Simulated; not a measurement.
# K2Er2S4, PBE: a self-consistent calculation at fixed positions

Program: an electronic-structure code (development build), plane waves with its own PAW datasets. The cell matches entry 2020014 of the Crystallography Open Database, at 0.996 times its volume per atom.

## Input

Lengths are in Å, energies in eV and positions fractional. Keys for the starting density, mixing and convergence are left out.

```yaml
crystal:
  lattice:
    - [1.994282, -3.454195, 0.0]
    - [-3.988564, 2.30279, 14.55932]
    - [-1.994282, -3.454195, 0.0]
  atoms:
    - { symbol: K, position: [0.0, 0.0, 0.0] }
    - { symbol: K, position: [0.0, 0.5, 0.0] }
    - { symbol: Er, position: [0.0, 0.25, 0.5], spin: 3.0 }
    - { symbol: Er, position: [0.0, 0.75, 0.5], spin: -3.0 }
    - { symbol: S, position: [0.46814, 0.351105, 0.76593] }
    - { symbol: S, position: [0.46814, 0.851105, 0.76593] }
    - { symbol: S, position: [0.53186, 0.148895, 0.23407] }
    - { symbol: S, position: [0.53186, 0.648895, 0.23407] }
kpoints:
  mp_grid: { grid: [6, 2, 5], shift: [0.5, 0.5, 0.0] }
magnetization:
  spin_polarized: true
scf:
  occupations: { method: methfessel_paxton, width: 0.0249 }
hamiltonian:
  pseudopotentials: { kind: paw }
  xc: pbe
basis:
  ecutwfc: 420
```

## Result

- Free energy: -30872.4701 eV per cell, -3859.0588 eV per atom (its zero depends on the PAW datasets)
- Energy extrapolated to zero smearing: -30872.4701 eV per cell
- Valence electrons: 86
- k-points at the start of the run: 30 (the crystal's symmetry wasn't imposed)
- Spin: collinear
- Total spin moment of the cell: about 0.0 μB

Electrons near each atom are the smooth valence density's integral over a sphere (radii in Å: K 1.40, Er 1.40, S 1.32). The spheres may overlap, only waves up to 11 Å⁻¹ are summed, and the values aren't ionic charges. The spin moments are the program's own, from other spheres that don't overlap.

| Atom | Electrons | Spin moment, μB |
|---|---|---|
| K 1 | 7.87 | 0.00 |
| K 2 | 7.87 | 0.00 |
| Er 3 | 19.86 | 2.81 |
| Er 4 | 19.86 | -2.81 |
| S 5 | 5.40 | 0.06 |
| S 6 | 5.40 | -0.06 |
| S 7 | 5.40 | 0.06 |
| S 8 | 5.40 | -0.06 |

Long-wave Fourier components of the smooth valence density, as its integral over the cell times exp(-iG·r), in electrons:

| h k l | d, Å | Re | Im |
|---|---|---|---|
| 0 2 0 | 7.280 | -30.6 | 0.00 |
| 0 4 0 | 3.640 | 32.1 | 0.00 |
| 1 -2 0 | 3.412 | -18.4 | 0.00 |
| 0 0 1 | 3.412 | -18.4 | 0.00 |
| 1 0 1 | 3.412 | -18.4 | 0.00 |
| 1 0 0 | 3.293 | 29.2 | 0.00 |
| 0 2 1 | 3.293 | 29.2 | 0.00 |
| 1 -2 1 | 3.293 | 29.2 | 0.00 |
| 1 -4 0 | 2.919 | 47.6 | 0.00 |
| 0 2 -1 | 2.919 | 47.6 | 0.00 |
| 1 2 1 | 2.919 | 47.6 | 0.00 |
| 1 2 0 | 2.709 | -13.5 | 0.00 |
| 0 4 1 | 2.709 | -13.5 | 0.00 |
| 1 -4 1 | 2.709 | -13.5 | 0.00 |

This state isn't known to be the ground state. An open f shell has many self-consistent states, and a run often ends in a higher one.
